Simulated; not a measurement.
# CaSe2Li2, PBE: a self-consistent calculation at fixed positions

Program: an electronic-structure code (development build), plane waves with its own PAW datasets. The cell is a crystal's, with a point defect. It was generated, and needn't be a real material.

## Input

Lengths are in Å, energies in eV and positions fractional. Keys for the starting density, mixing and convergence are left out.

```yaml
crystal:
  lattice:
    - [3.775263, 0.000614, -0.001262]
    - [0.000614, 3.779628, -0.003942]
    - [-0.002816, -0.008799, 8.430098]
  atoms:
    - { symbol: Ca, position: [0.995131, 0.517331, 0.268129] }
    - { symbol: Se, position: [0.992628, 0.508771, 0.623461] }
    - { symbol: Se, position: [0.498015, 0.995403, 0.374647] }
    - { symbol: Li, position: [0.99488, 0.994581, 0.003083] }
    - { symbol: Li, position: [0.49974, 0.516735, 0.989981] }
kpoints:
  mp_grid: { grid: [5, 5, 2], shift: [0.0, 0.0, 0.5] }
magnetization:
  spin_polarized: false
scf:
  occupations: { method: fermi_dirac }
  lower_state_search: "off"
hamiltonian:
  pseudopotentials: { kind: paw }
  xc: pbe
basis:
  ecutwfc: 420
```

## Result

- Free energy: -13165.0565 eV per cell, -2633.0113 eV per atom (its zero depends on the PAW datasets)
- Energy extrapolated to zero smearing: -13164.9916 eV per cell
- Valence electrons: 48
- k-points at the start of the run: 25
- Spin: not polarised

Electrons near each atom are the smooth valence density's integral over a sphere (radii in Å: Ca 1.40, Se 1.40, Li 1.40). The spheres may overlap, only waves up to 11 Å⁻¹ are summed, and the values aren't ionic charges.

| Atom | Electrons |
|---|---|
| Ca 1 | 8.63 |
| Se 2 | 14.59 |
| Se 3 | 14.95 |
| Li 4 | 2.53 |
| Li 5 | 2.52 |

Long-wave Fourier components of the smooth valence density, as its integral over the cell times exp(-iG·r), in electrons:

| h k l | d, Å | Re | Im |
|---|---|---|---|
| 0 0 1 | 8.430 | -17.2 | -9.00 |
| 0 0 2 | 4.215 | -2.60 | 1.78 |
| 0 1 0 | 3.780 | -6.59 | 2.05 |
| 1 0 0 | 3.775 | 6.62 | 0.68 |
| 0 1 -1 | 3.451 | 0.24 | 10.1 |
| 1 0 -1 | 3.446 | -0.41 | -10.5 |
| 0 1 1 | 3.446 | 1.17 | -11.1 |
| 1 0 1 | 3.445 | -1.00 | 10.0 |
| 0 1 -2 | 2.817 | 4.66 | -19.5 |
| 1 0 -2 | 2.813 | -5.35 | 19.6 |
| 1 0 2 | 2.811 | -4.20 | -19.8 |
| 0 1 2 | 2.811 | 4.87 | 18.8 |
| 0 0 3 | 2.810 | 20.0 | 5.29 |
| 1 1 0 | 2.671 | -21.7 | 0.01 |

This state isn't known to be the ground state.
